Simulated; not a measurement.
# NiS2O8, r2SCAN: a self-consistent calculation at fixed positions

Program: an electronic-structure code (development build), plane waves with its own PAW datasets. The cell is a known structure type with other elements put in, at an estimated volume. It was generated, and needn't be a real material.

## Input

Lengths are in Å, energies in eV and positions fractional. Keys for the starting density, mixing and convergence are left out.

```yaml
crystal:
  lattice:
    - [-1.84237099, 3.22364706, 3.59583756]
    - [3.68474197, 0.0, 0.0]
    - [1.84237099, 3.22364706, -3.59583756]
  atoms:
    - { symbol: Ni, position: [0.0, 0.0, 0.0] }
    - { symbol: S, position: [0.381, 0.881, 0.619] }
    - { symbol: S, position: [0.619, 0.119, 0.381] }
    - { symbol: O, position: [0.683, 0.0, 0.683] }
    - { symbol: O, position: [0.317, 0.0, 0.317] }
    - { symbol: O, position: [0.264, 0.434, 0.736] }
    - { symbol: O, position: [0.264, 0.094, 0.736] }
    - { symbol: O, position: [0.736, 0.906, 0.264] }
    - { symbol: O, position: [0.736, 0.566, 0.264] }
    - { symbol: O, position: [0.901, 0.401, 0.099] }
    - { symbol: O, position: [0.099, 0.599, 0.901] }
kpoints:
  mp_grid: { grid: [4, 6, 4], shift: [0.0, 0.5, 0.0] }
magnetization:
  spin_polarized: false
scf:
  occupations: { method: fermi_dirac }
  lower_state_search: "off"
hamiltonian:
  pseudopotentials: { kind: paw }
  xc: r2scan
basis:
  ecutwfc: 500
```

## Result

- Free energy: -12149.0207 eV per cell, -1104.4564 eV per atom (its zero depends on the PAW datasets)
- Energy extrapolated to zero smearing: -12148.9861 eV per cell
- Valence electrons: 78
- k-points at the start of the run: 30
- Spin: not polarised

Electrons near each atom are the smooth valence density's integral over a sphere (radii in Å: Ni 1.38, S 1.32, O 0.95). The spheres may overlap, only waves up to 11 Å⁻¹ are summed, and the values aren't ionic charges.

| Atom | Electrons |
|---|---|
| Ni 1 | 18.91 |
| S 2 | 11.60 |
| S 3 | 11.60 |
| O 4 | 6.41 |
| O 5 | 6.41 |
| O 6 | 6.57 |
| O 7 | 6.57 |
| O 8 | 6.57 |
| O 9 | 6.57 |
| O 10 | 6.03 |
| O 11 | 6.03 |

Long-wave Fourier components of the smooth valence density, as its integral over the cell times exp(-iG·r), in electrons:

| h k l | d, Å | Re | Im |
|---|---|---|---|
| 0 0 1 | 4.801 | 12.5 | 0.00 |
| 1 0 0 | 4.801 | 12.5 | 0.00 |
| 1 0 -1 | 3.596 | 9.28 | 0.00 |
| 0 1 0 | 3.279 | 19.2 | 0.00 |
| 1 -1 -1 | 3.279 | 19.2 | 0.00 |
| 1 0 1 | 3.224 | 40.8 | 0.00 |
| 1 -1 0 | 3.199 | 4.24 | 0.00 |
| 0 1 1 | 3.199 | 4.24 | 0.00 |
| 0 0 2 | 2.400 | -4.59 | 0.00 |
| 2 0 0 | 2.400 | -4.59 | 0.00 |
| 0 1 -1 | 2.390 | -0.30 | 0.00 |
| 1 1 0 | 2.390 | -0.30 | 0.00 |
| 1 -1 -2 | 2.390 | -0.30 | 0.00 |
| 2 -1 -1 | 2.390 | -0.30 | 0.00 |

This state isn't known to be the ground state.
